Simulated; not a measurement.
# Sb4F12, LDA: a self-consistent calculation at fixed positions

Program: an electronic-structure code (development build), plane waves with its own PAW datasets. The cell is a known structure type with other elements put in, then strained and with its atoms displaced. It was generated, and needn't be a real material.

## Input

Lengths are in Å, energies in eV and positions fractional. Keys for the starting density, mixing and convergence are left out.

```yaml
crystal:
  lattice:
    - [7.642038, -0.172864, -0.041497]
    - [-0.172864, 7.616811, -0.270766]
    - [-0.041497, -0.270766, 7.195416]
  atoms:
    - { symbol: Sb, position: [0.254409, 0.249053, 0.25585] }
    - { symbol: Sb, position: [0.252543, 0.755617, 0.754142] }
    - { symbol: Sb, position: [0.748878, 0.758505, 0.245439] }
    - { symbol: Sb, position: [0.750878, 0.24992, 0.738121] }
    - { symbol: F, position: [0.173539, 0.506763, 0.995281] }
    - { symbol: F, position: [0.99656, 0.682019, 0.496037] }
    - { symbol: F, position: [0.805794, 0.495395, 0.997217] }
    - { symbol: F, position: [0.000633, 0.314432, 0.498835] }
    - { symbol: F, position: [0.994247, 0.179007, 0.500315] }
    - { symbol: F, position: [0.496447, 0.001928, 0.690946] }
    - { symbol: F, position: [0.996468, 0.812233, 0.500455] }
    - { symbol: F, position: [0.502875, 0.997597, 0.323381] }
    - { symbol: F, position: [0.317243, 0.499513, 0.994934] }
    - { symbol: F, position: [0.502579, 0.001315, 0.188741] }
    - { symbol: F, position: [0.690699, 0.492262, 0.993172] }
    - { symbol: F, position: [0.499172, 0.99465, 0.818248] }
kpoints:
  mp_grid: { grid: [3, 3, 3], shift: [0.0, 0.0, 0.0] }
magnetization:
  spin_polarized: false
scf:
  occupations: { method: fermi_dirac }
  lower_state_search: "off"
hamiltonian:
  pseudopotentials: { kind: paw }
  xc: lda
basis:
  ecutwfc: 420
```

## Result

- Free energy: -34761.2047 eV per cell, -2172.5753 eV per atom (its zero depends on the PAW datasets)
- Energy extrapolated to zero smearing: -34760.8986 eV per cell
- Valence electrons: 144
- k-points at the start of the run: 14
- Spin: not polarised

Electrons near each atom are the smooth valence density's integral over a sphere (radii in Å: Sb 1.40, F 0.96). The spheres may overlap, only waves up to 11 Å⁻¹ are summed, and the values aren't ionic charges.

| Atom | Electrons |
|---|---|
| Sb 1 | 12.87 |
| Sb 2 | 12.89 |
| Sb 3 | 12.91 |
| Sb 4 | 12.92 |
| F 5 | 7.63 |
| F 6 | 8.35 |
| F 7 | 9.22 |
| F 8 | 8.07 |
| F 9 | 8.07 |
| F 10 | 8.87 |
| F 11 | 8.35 |
| F 12 | 8.49 |
| F 13 | 7.63 |
| F 14 | 8.49 |
| F 15 | 9.22 |
| F 16 | 8.87 |

Long-wave Fourier components of the smooth valence density, as the integral over the cell of the density times exp(-iG·r), in electrons:

| h k l | d, Å | Re | Im |
|---|---|---|---|
| 1 0 0 | 7.636 | -0.43 | 1.02 |
| 0 1 0 | 7.595 | 1.35 | 0.00 |
| 0 0 1 | 7.181 | -0.88 | 0.69 |
| 1 -1 0 | 5.513 | -26.0 | -0.17 |
| 0 1 -1 | 5.421 | -25.2 | 2.65 |
| 1 0 -1 | 5.267 | -25.0 | -0.45 |
| 1 1 0 | 5.265 | -24.6 | -0.02 |
| 1 0 1 | 5.196 | -24.2 | -0.51 |
| 0 1 1 | 5.037 | -24.8 | 0.88 |
| 1 -1 1 | 4.468 | 0.26 | -45.9 |
| 1 1 -1 | 4.374 | -1.76 | -45.6 |
| 1 -1 -1 | 4.284 | -1.00 | 44.1 |
| 1 1 1 | 4.129 | 2.01 | 43.5 |
| 2 0 0 | 3.818 | -11.1 | 1.08 |

This state isn't known to be the ground state.
